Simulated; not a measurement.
# Ca2Ni2Ga4, a composed functional: a self-consistent calculation at fixed positions

Program: an electronic-structure code (development build), plane waves with its own PAW datasets. The cell is strained, with displaced atoms. It was generated, and needn't be a real material.

## Input

Lengths are in Å, energies in eV and positions fractional. Keys for the starting density, mixing and convergence are left out.

```yaml
crystal:
  lattice:
    - [4.096539, -0.009214, 0.012659]
    - [2.060037, -5.318487, -0.02243]
    - [-0.02171, -0.038623, -7.085701]
  atoms:
    - { symbol: Ca, position: [0.434234, 0.119972, 0.25241] }
    - { symbol: Ca, position: [0.572535, 0.875159, 0.73478] }
    - { symbol: Ni, position: [0.282858, 0.441275, 0.746143] }
    - { symbol: Ni, position: [0.718485, 0.545541, 0.241755] }
    - { symbol: Ga, position: [0.139436, 0.683599, 0.437491] }
    - { symbol: Ga, position: [0.818051, 0.332049, 0.936757] }
    - { symbol: Ga, position: [0.836771, 0.317289, 0.554668] }
    - { symbol: Ga, position: [0.143855, 0.66812, 0.049049] }
kpoints:
  mp_grid: { grid: [5, 4, 3], shift: [0.5, 0.5, 0.5] }
magnetization:
  spin_polarized: false
scf:
  occupations: { method: methfessel_paxton, width: 0.2434 }
  lower_state_search: "off"
hamiltonian:
  pseudopotentials: { kind: paw }
  xc: { exchange: r2scan, correlation: pbesol }
basis:
  ecutwfc: 500
```

## Result

- Free energy: -30534.8612 eV per cell, -3816.8576 eV per atom (its zero depends on the PAW datasets)
- Energy extrapolated to zero smearing: -30534.8625 eV per cell
- Valence electrons: 108
- k-points at the start of the run: 30
- Spin: not polarised

Electrons near each atom are the smooth valence density's integral over a sphere (radii in Å: Ca 1.40, Ni 1.38, Ga 1.40). The spheres may overlap, only waves up to 11 Å⁻¹ are summed, and the values aren't ionic charges.

| Atom | Electrons |
|---|---|
| Ca 1 | 8.43 |
| Ca 2 | 8.43 |
| Ni 3 | 17.76 |
| Ni 4 | 17.74 |
| Ga 5 | 12.04 |
| Ga 6 | 12.09 |
| Ga 7 | 12.06 |
| Ga 8 | 12.06 |

Long-wave Fourier components of the smooth valence density, as its integral over the cell times exp(-iG·r), in electrons:

| h k l | d, Å | Re | Im |
|---|---|---|---|
| 0 0 1 | 7.085 | -0.39 | 0.43 |
| 0 1 0 | 5.314 | -40.2 | -1.08 |
| 0 1 1 | 4.273 | 10.8 | 0.36 |
| 0 1 -1 | 4.229 | -16.2 | 0.43 |
| 1 1 0 | 3.828 | 3.97 | 1.90 |
| 1 0 0 | 3.817 | 4.38 | 2.47 |
| 0 0 2 | 3.543 | -12.2 | -1.18 |
| 1 0 -1 | 3.374 | -12.3 | 1.75 |
| 1 1 -1 | 3.371 | 13.1 | -0.36 |
| 1 1 1 | 3.365 | -12.6 | 0.10 |
| 1 0 1 | 3.347 | 11.3 | -0.13 |
| 0 1 2 | 2.962 | 5.71 | 1.91 |
| 0 1 -2 | 2.933 | 5.52 | 0.91 |
| 1 2 0 | 2.686 | -27.1 | -2.34 |

This state isn't known to be the ground state.
